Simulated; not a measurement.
# Zn2CaSb2, PBE with spin-orbit coupling: a self-consistent calculation at fixed positions

Program: an electronic-structure code (development build), plane waves with its own PAW datasets. The cell is strained, with displaced atoms. It was generated, and needn't be a real material.

## Input

Lengths are in Å, energies in eV and positions fractional. Keys for the starting density, mixing and convergence are left out.

```yaml
crystal:
  lattice:
    - [4.571379, -0.017531, 0.076298]
    - [-2.300872, 3.955767, -0.048998]
    - [0.128234, -0.021055, 7.559691]
  atoms:
    - { symbol: Zn, position: [0.29232, 0.623896, 0.633456] }
    - { symbol: Zn, position: [0.666369, 0.29063, 0.345639] }
    - { symbol: Ca, position: [0.977983, 0.056954, 0.020117] }
    - { symbol: Sb, position: [0.335681, 0.666796, 0.255968] }
    - { symbol: Sb, position: [0.608836, 0.2911, 0.766297] }
kpoints:
  mp_grid: { grid: [5, 5, 3], shift: [0.5, 0.0, 0.0] }
magnetization:
  noncollinear: true
  spin_orbit: true
scf:
  occupations: { method: fermi_dirac }
hamiltonian:
  pseudopotentials: { kind: paw_fr }
  xc: pbe
basis:
  ecutwfc: 420
```

## Result

- Free energy: -21430.6985 eV per cell, -4286.1397 eV per atom (its zero depends on the PAW datasets)
- Energy extrapolated to zero smearing: -21430.6926 eV per cell
- Valence electrons: 64
- k-points at the start of the run: 38
- Spin: spinor wavefunctions, with every site's spin moment under 0.01 μB

Electrons near each atom are the smooth valence density's integral over a sphere (radii in Å: Zn 1.40, Ca 1.40, Sb 1.40). The spheres may overlap, only waves up to 11 Å⁻¹ are summed, and the values aren't ionic charges.

| Atom | Electrons |
|---|---|
| Zn 1 | 11.01 |
| Zn 2 | 11.09 |
| Ca 3 | 8.44 |
| Sb 4 | 13.26 |
| Sb 5 | 13.17 |

Long-wave Fourier components of the smooth valence density, as its integral over the cell times exp(-iG·r), in electrons:

| h k l | d, Å | Re | Im |
|---|---|---|---|
| 0 0 1 | 7.556 | -4.19 | -2.01 |
| 1 -1 0 | 3.968 | -15.3 | 4.45 |
| 0 1 0 | 3.947 | -11.1 | -6.01 |
| 1 0 0 | 3.942 | -14.6 | -2.49 |
| 0 0 2 | 3.778 | -18.8 | 0.66 |
| 1 -1 1 | 3.560 | 19.1 | 2.14 |
| 1 0 1 | 3.533 | 7.90 | 1.86 |
| 0 1 -1 | 3.506 | 5.25 | -1.66 |
| 0 1 1 | 3.491 | 17.3 | -4.01 |
| 1 -1 -1 | 3.468 | 4.74 | -2.04 |
| 1 0 -1 | 3.458 | 11.3 | 4.57 |
| 1 -1 2 | 2.781 | 28.3 | 0.26 |
| 1 0 2 | 2.764 | 2.68 | -3.59 |
| 0 1 -2 | 2.737 | -1.24 | -0.73 |

This state isn't known to be the ground state.
